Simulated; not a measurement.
# BaHSiGaRbTiO3, r2SCAN: a self-consistent calculation at fixed positions

Program: an electronic-structure code (development build), plane waves with its own PAW datasets. The cell is a stack of two films. It was generated, and needn't be a real material.

## Input

Lengths are in Å, energies in eV and positions fractional. Keys for the starting density, mixing and convergence are left out.

```yaml
crystal:
  lattice:
    - [4.159477, -6.2e-05, -0.066326]
    - [-7.1e-05, 4.666417, 0.151786]
    - [-0.132369, 0.262567, 8.307486]
  atoms:
    - { symbol: Ba, position: [0.85716, 0.535929, 0.260416] }
    - { symbol: H, position: [0.383173, 0.665094, 0.431389] }
    - { symbol: Si, position: [0.377937, 0.078167, 0.093107] }
    - { symbol: Ga, position: [0.376101, 0.00507, 0.43301] }
    - { symbol: Rb, position: [0.489385, 0.196046, 0.669547] }
    - { symbol: Ti, position: [0.980605, 0.672343, 0.873196] }
    - { symbol: O, position: [0.984536, 0.25386, 0.877904] }
    - { symbol: O, position: [0.978115, 0.72464, 0.65848] }
    - { symbol: O, position: [0.483042, 0.709779, 0.868774] }
kpoints:
  mp_grid: { grid: [4, 4, 2], shift: [0.5, 0.0, 0.5] }
magnetization:
  spin_polarized: true
scf:
  occupations: { method: gaussian, width: 0.2427 }
hamiltonian:
  pseudopotentials: { kind: paw }
  xc: r2scan
basis:
  ecutwfc: 500
```

## Result

- Free energy: -17897.4954 eV per cell, -1988.6106 eV per atom (its zero depends on the PAW datasets)
- Energy extrapolated to zero smearing: -17897.4589 eV per cell
- Valence electrons: 67
- k-points at the start of the run: 16
- Spin: collinear
- Total spin moment of the cell: about 0.4 μB

Electrons near each atom are the smooth valence density's integral over a sphere (radii in Å: Ba 1.40, H 0.66, Si 1.40, Ga 1.40, Rb 1.40, Ti 1.40, O 0.95). The spheres may overlap, only waves up to 11 Å⁻¹ are summed, and the values aren't ionic charges. The spin moments are the program's own, from other spheres that don't overlap.

| Atom | Electrons | Spin moment, μB |
|---|---|---|
| Ba 1 | 7.38 | 0.02 |
| H 2 | 0.72 | 0.01 |
| Si 3 | 2.81 | 0.12 |
| Ga 4 | 12.23 | 0.00 |
| Rb 5 | 7.64 | 0.00 |
| Ti 6 | 11.47 | -0.02 |
| O 7 | 5.58 | 0.04 |
| O 8 | 5.63 | 0.00 |
| O 9 | 5.61 | 0.05 |

Long-wave Fourier components of the smooth valence density, as its integral over the cell times exp(-iG·r), in electrons:

| h k l | d, Å | Re | Im |
|---|---|---|---|
| 0 0 1 | 8.291 | -0.94 | 12.4 |
| 0 1 0 | 4.659 | 1.96 | 8.13 |
| 0 1 1 | 4.178 | -16.2 | 0.69 |
| 1 0 0 | 4.158 | 1.97 | -3.76 |
| 0 0 2 | 4.146 | -2.90 | 16.9 |
| 0 1 -1 | 3.955 | -7.05 | 6.66 |
| 1 0 -1 | 3.765 | 12.7 | 0.01 |
| 1 0 1 | 3.670 | 10.4 | 12.5 |
| 0 1 2 | 3.201 | 3.05 | -1.38 |
| 1 1 0 | 3.105 | -15.0 | -3.38 |
| 1 -1 0 | 3.100 | -12.1 | -16.7 |
| 0 1 -2 | 3.003 | 15.1 | -1.24 |
| 1 0 -2 | 2.984 | -9.97 | -9.59 |
| 1 -1 -1 | 2.969 | 4.79 | 9.30 |

This state isn't known to be the ground state.
